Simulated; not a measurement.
# Hg3Sr3O6, a composed functional: a self-consistent calculation at fixed positions

Program: an electronic-structure code (development build), plane waves with its own PAW datasets. The cell is a known structure type with other elements put in, at an estimated volume, with no exact symmetry. It was generated, and needn't be a real material.

## Input

Lengths are in Å, energies in eV and positions fractional. Keys for the starting density, mixing and convergence are left out.

```yaml
crystal:
  lattice:
    - [3.79155707, -0.00053754, -0.00292205]
    - [-1.89624377, 3.2682846, -0.00795734]
    - [-0.01447659, -0.05387832, 18.74611759]
  atoms:
    - { symbol: Hg, position: [0.374533, 0.994602, 0.66443] }
    - { symbol: Hg, position: [0.002135, 0.375279, 0.335066] }
    - { symbol: Hg, position: [0.636867, 0.639654, 0.997289] }
    - { symbol: Sr, position: [0.370942, 0.995059, 0.164853] }
    - { symbol: Sr, position: [0.986921, 0.361332, 0.835178] }
    - { symbol: Sr, position: [0.630609, 0.628645, 0.499616] }
    - { symbol: O, position: [0.629255, 0.641852, 0.10464] }
    - { symbol: O, position: [0.378333, 0.01955, 0.767804] }
    - { symbol: O, position: [0.990908, 0.374773, 0.436686] }
    - { symbol: O, position: [0.6459, 0.648349, 0.895364] }
    - { symbol: O, position: [0.008424, 0.369703, 0.230106] }
    - { symbol: O, position: [0.38111, 0.007092, 0.566084] }
kpoints:
  mp_grid: { grid: [6, 6, 1], shift: [0.0, 0.5, 0.0] }
magnetization:
  spin_polarized: false
scf:
  occupations: { method: fermi_dirac }
  lower_state_search: "off"
hamiltonian:
  pseudopotentials: { kind: paw }
  xc:
    exchange: { pbe: { weight: 1.0, kappa: 0.579, mu: 0.1129 } }
    correlation: lda
basis:
  ecutwfc: 420
```

## Result

- Free energy: -55136.2763 eV per cell, -4594.6897 eV per atom (its zero depends on the PAW datasets)
- Energy extrapolated to zero smearing: -55136.2763 eV per cell
- Valence electrons: 126
- k-points at the start of the run: 18
- Spin: not polarised

Electrons near each atom are the smooth valence density's integral over a sphere (radii in Å: Hg 1.40, Sr 1.40, O 0.95). The spheres may overlap, only waves up to 11 Å⁻¹ are summed, and the values aren't ionic charges.

| Atom | Electrons |
|---|---|
| Hg 1 | 19.09 |
| Hg 2 | 18.94 |
| Hg 3 | 18.88 |
| Sr 4 | 8.20 |
| Sr 5 | 8.18 |
| Sr 6 | 8.19 |
| O 7 | 5.66 |
| O 8 | 5.69 |
| O 9 | 5.72 |
| O 10 | 5.71 |
| O 11 | 5.66 |
| O 12 | 5.76 |

Long-wave Fourier components of the smooth valence density, as the integral over the cell of the density times exp(-iG·r), in electrons:

| h k l | d, Å | Re | Im |
|---|---|---|---|
| 0 0 1 | 18.746 | -0.34 | 0.38 |
| 0 0 2 | 9.373 | 0.73 | 0.31 |
| 0 0 3 | 6.249 | 16.2 | 1.01 |
| 0 0 4 | 4.686 | -2.32 | 1.32 |
| 0 0 5 | 3.749 | 1.08 | 1.04 |
| 1 -1 0 | 3.280 | -11.3 | 0.80 |
| 1 0 0 | 3.279 | -10.3 | 1.64 |
| 0 1 0 | 3.268 | -9.33 | 1.12 |
| 1 0 -1 | 3.232 | -20.5 | 40.6 |
| 1 -1 1 | 3.232 | 46.8 | 0.70 |
| 1 -1 -1 | 3.230 | 7.45 | 0.69 |
| 1 0 1 | 3.228 | -3.73 | -5.73 |
| 0 1 -1 | 3.223 | -2.49 | -5.43 |
| 0 1 1 | 3.216 | -20.8 | 40.8 |

This state isn't known to be the ground state.
